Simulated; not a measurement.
# Sn6Co6Zn, r2SCAN: a self-consistent calculation at fixed positions

Program: an electronic-structure code (development build), plane waves with its own PAW datasets. The cell is a known structure type with other elements put in, then strained and with its atoms displaced. It was generated, and needn't be a real material.

## Input

Lengths are in Å, energies in eV and positions fractional. Keys for the starting density, mixing and convergence are left out.

```yaml
crystal:
  lattice:
    - [5.626203, -0.130804, 0.028713]
    - [-2.926381, 4.811569, 0.099361]
    - [0.043852, 0.200544, 8.174034]
  atoms:
    - { symbol: Sn, position: [0.347784, 0.672971, 0.002929] }
    - { symbol: Sn, position: [0.658883, 0.341728, 0.019466] }
    - { symbol: Co, position: [0.018908, 0.511258, 0.263485] }
    - { symbol: Co, position: [0.462829, 0.985564, 0.244199] }
    - { symbol: Co, position: [0.538733, 0.493996, 0.214587] }
    - { symbol: Co, position: [0.529574, 0.004954, 0.742934] }
    - { symbol: Co, position: [0.955, 0.488289, 0.769979] }
    - { symbol: Co, position: [0.521183, 0.533247, 0.780628] }
    - { symbol: Sn, position: [0.969423, 0.986451, 0.330831] }
    - { symbol: Sn, position: [0.970751, 0.961376, 0.686266] }
    - { symbol: Zn, position: [0.017801, 0.028834, 0.99967] }
    - { symbol: Sn, position: [0.342598, 0.66516, 0.47473] }
    - { symbol: Sn, position: [0.670968, 0.371273, 0.507612] }
kpoints:
  mp_grid: { grid: [4, 4, 3], shift: [0.0, 0.0, 0.0] }
magnetization:
  spin_polarized: false
scf:
  occupations: { method: fermi_dirac, width: 0.136 }
  lower_state_search: "off"
hamiltonian:
  pseudopotentials: { kind: paw }
  xc: r2scan
basis:
  ecutwfc: 500
```

## Result

- Free energy: -70340.9612 eV per cell, -5410.8432 eV per atom (its zero depends on the PAW datasets)
- Energy extrapolated to zero smearing: -70340.6211 eV per cell
- Valence electrons: 198
- k-points at the start of the run: 26
- Spin: not polarised

Electrons near each atom are the smooth valence density's integral over a sphere (radii in Å: Sn 1.40, Co 1.39, Zn 1.40). The spheres may overlap, only waves up to 11 Å⁻¹ are summed, and the values aren't ionic charges.

| Atom | Electrons |
|---|---|
| Sn 1 | 12.59 |
| Sn 2 | 12.84 |
| Co 3 | 16.89 |
| Co 4 | 16.90 |
| Co 5 | 17.13 |
| Co 6 | 16.69 |
| Co 7 | 16.75 |
| Co 8 | 16.86 |
| Sn 9 | 12.26 |
| Sn 10 | 12.41 |
| Zn 11 | 11.09 |
| Sn 12 | 12.42 |
| Sn 13 | 12.41 |

Long-wave Fourier components of the smooth valence density, as its integral over the cell times exp(-iG·r), in electrons:

| h k l | d, Å | Re | Im |
|---|---|---|---|
| 0 0 1 | 8.166 | 7.40 | -2.56 |
| 1 -1 0 | 4.939 | -15.7 | -4.90 |
| 0 1 0 | 4.738 | -22.2 | 7.14 |
| 1 0 0 | 4.737 | -21.2 | 11.0 |
| 1 -1 -1 | 4.254 | 8.14 | -3.18 |
| 1 -1 1 | 4.199 | 1.80 | 2.30 |
| 0 1 1 | 4.188 | -4.33 | -1.73 |
| 1 0 1 | 4.161 | -16.5 | -0.65 |
| 0 0 2 | 4.083 | -46.1 | 3.61 |
| 1 0 -1 | 4.037 | 5.79 | -2.42 |
| 0 1 -1 | 4.014 | -3.64 | -5.35 |
| 0 1 2 | 3.171 | -1.78 | -9.73 |
| 1 -1 -2 | 3.170 | 19.5 | 6.58 |
| 1 0 2 | 3.147 | 8.58 | 1.29 |

This state isn't known to be the ground state.
